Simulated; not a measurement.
# O6W2, r2SCAN with spin-orbit coupling: a self-consistent calculation at fixed positions

Program: an electronic-structure code (development build), plane waves with its own PAW datasets. The cell is strained, with displaced atoms. It was generated, and needn't be a real material.

## Input

Lengths are in Å, energies in eV and positions fractional. Keys for the starting density, mixing and convergence are left out.

```yaml
crystal:
  lattice:
    - [5.53639089, 0.04983299, 0.07263598]
    - [0.04983299, 5.46305897, 0.01927281]
    - [0.04894238, 0.01298608, 3.63536443]
  atoms:
    - { symbol: O, position: [0.25077866, 0.24664605, 0.46405326] }
    - { symbol: O, position: [0.73421397, 0.75586448, 0.54579816] }
    - { symbol: W, position: [0.24768371, 0.25491043, 0.91972748], spin: 1, spin_axis: [0.01346, 0.00357, 0.9999] }
    - { symbol: W, position: [0.75556231, 0.75251546, 0.0512925], spin: 1, spin_axis: [0.01346, 0.00357, 0.9999] }
    - { symbol: O, position: [0.00487662, 0.99871259, 0.9944023] }
    - { symbol: O, position: [0.48344532, 0.00450521, 0.00988931] }
    - { symbol: O, position: [0.49624256, 0.49212524, 0.01293437] }
    - { symbol: O, position: [0.00041988, 0.4942367, 0.98224931] }
kpoints:
  mp_grid: { grid: [3, 4, 5], shift: [0.0, 0.5, 0.0] }
magnetization:
  noncollinear: true
  spin_orbit: true
scf:
  occupations: { method: gaussian, width: 0.0544 }
hamiltonian:
  pseudopotentials: { kind: paw_fr }
  xc: r2scan
basis:
  ecutwfc: 500
```

## Result

- Free energy: -24158.5287 eV per cell, -3019.8161 eV per atom (its zero depends on the PAW datasets)
- Energy extrapolated to zero smearing: -24158.5287 eV per cell
- Valence electrons: 64
- k-points at the start of the run: 60
- Spin: spinor wavefunctions, with every site's spin moment under 0.01 μB

Electrons near each atom are the smooth valence density's integral over a sphere (radii in Å: O 0.95, W 1.40). The spheres may overlap, only waves up to 11 Å⁻¹ are summed, and the values aren't ionic charges.

| Atom | Electrons |
|---|---|
| O 1 | 6.04 |
| O 2 | 5.95 |
| W 3 | 13.93 |
| W 4 | 13.27 |
| O 5 | 5.76 |
| O 6 | 5.76 |
| O 7 | 5.73 |
| O 8 | 5.81 |

Long-wave Fourier components of the smooth valence density, as the integral over the cell of the density times exp(-iG·r), in electrons:

| h k l | d, Å | Re | Im |
|---|---|---|---|
| 1 0 0 | 5.534 | -0.07 | -0.96 |
| 0 1 0 | 5.462 | 0.18 | -0.61 |
| 1 1 0 | 3.923 | -27.9 | -0.08 |
| 1 -1 0 | 3.853 | 27.7 | -0.02 |
| 0 0 1 | 3.634 | 25.6 | 1.76 |
| 1 0 1 | 3.075 | 4.27 | 1.03 |
| 0 1 1 | 3.035 | 3.14 | -0.28 |
| 0 1 -1 | 3.016 | -3.72 | 0.47 |
| 1 0 -1 | 3.002 | -2.60 | -1.29 |
| 2 0 0 | 2.767 | -4.38 | 0.30 |
| 0 2 0 | 2.731 | -4.29 | 1.30 |
| 1 1 1 | 2.698 | -3.11 | -1.25 |
| 1 -1 1 | 2.662 | 2.82 | -0.04 |
| 1 1 -1 | 2.635 | -3.22 | 2.18 |

This state isn't known to be the ground state.
